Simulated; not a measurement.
# Sb6Sc6, r2SCAN: a self-consistent calculation at fixed positions

Program: an electronic-structure code (development build), plane waves with its own PAW datasets. The cell is a slab in vacuum. It was generated, and needn't be a real material.

## Input

Lengths are in Å, energies in eV and positions fractional. Keys for the starting density, mixing and convergence are left out.

```yaml
crystal:
  lattice:
    - [4.372749, 0.0, 0.0]
    - [0.030604, -4.474087, 0.0]
    - [0.0, 0.0, 30.487159]
  atoms:
    - { symbol: Sb, position: [0.735462, 0.266741, 0.049962] }
    - { symbol: Sb, position: [0.250677, 0.742824, 0.147506] }
    - { symbol: Sb, position: [0.766831, 0.26036, 0.247268] }
    - { symbol: Sb, position: [0.264913, 0.764993, 0.344191] }
    - { symbol: Sb, position: [0.80246, 0.258361, 0.442674] }
    - { symbol: Sb, position: [0.307816, 0.7875, 0.544367] }
    - { symbol: Sc, position: [0.269798, 0.744944, 0.049131] }
    - { symbol: Sc, position: [0.767991, 0.263571, 0.146304] }
    - { symbol: Sc, position: [0.278965, 0.753611, 0.24941] }
    - { symbol: Sc, position: [0.763924, 0.252554, 0.346465] }
    - { symbol: Sc, position: [0.313039, 0.782715, 0.444973] }
    - { symbol: Sc, position: [0.797482, 0.274175, 0.543271] }
kpoints:
  mp_grid: { grid: [4, 4, 1], shift: [0.5, 0.5, 0.0] }
magnetization:
  spin_polarized: false
scf:
  occupations: { method: fermi_dirac }
  lower_state_search: "off"
hamiltonian:
  pseudopotentials: { kind: paw }
  xc: r2scan
basis:
  ecutwfc: 500
```

## Result

- Free energy: -51848.6243 eV per cell, -4320.7187 eV per atom (its zero depends on the PAW datasets)
- Energy extrapolated to zero smearing: -51848.6008 eV per cell
- Valence electrons: 156
- k-points at the start of the run: 8
- Spin: not polarised

Electrons near each atom are the smooth valence density's integral over a sphere (radii in Å: Sb 1.40, Sc 1.40). The spheres may overlap, only waves up to 11 Å⁻¹ are summed, and the values aren't ionic charges.

| Atom | Electrons |
|---|---|
| Sb 1 | 13.18 |
| Sb 2 | 13.21 |
| Sb 3 | 13.21 |
| Sb 4 | 13.24 |
| Sb 5 | 13.23 |
| Sb 6 | 13.16 |
| Sc 7 | 9.22 |
| Sc 8 | 9.26 |
| Sc 9 | 9.26 |
| Sc 10 | 9.27 |
| Sc 11 | 9.25 |
| Sc 12 | 9.20 |

Long-wave Fourier components of the smooth valence density, as the integral over the cell of the density times exp(-iG·r), in electrons:

| h k l | d, Å | Re | Im |
|---|---|---|---|
| 0 0 1 | 30.487 | -23.2 | -77.6 |
| 0 0 2 | 15.244 | 19.8 | -13.0 |
| 0 0 3 | 10.162 | -13.8 | -12.9 |
| 0 0 4 | 7.622 | 7.94 | -22.6 |
| 0 0 5 | 6.097 | -3.90 | -0.30 |
| 0 0 6 | 5.081 | -5.50 | -19.3 |
| 0 1 0 | 4.474 | 0.25 | -0.34 |
| 0 1 1 | 4.427 | -6.39 | -1.93 |
| 0 1 -1 | 4.427 | -3.92 | -4.51 |
| 1 0 0 | 4.373 | -2.99 | 0.47 |
| 0 0 7 | 4.355 | 11.6 | -3.50 |
| 1 0 1 | 4.328 | 1.09 | 2.95 |
| 1 0 -1 | 4.328 | -1.25 | 3.48 |
| 0 1 2 | 4.293 | 3.72 | 0.92 |

This state isn't known to be the ground state.
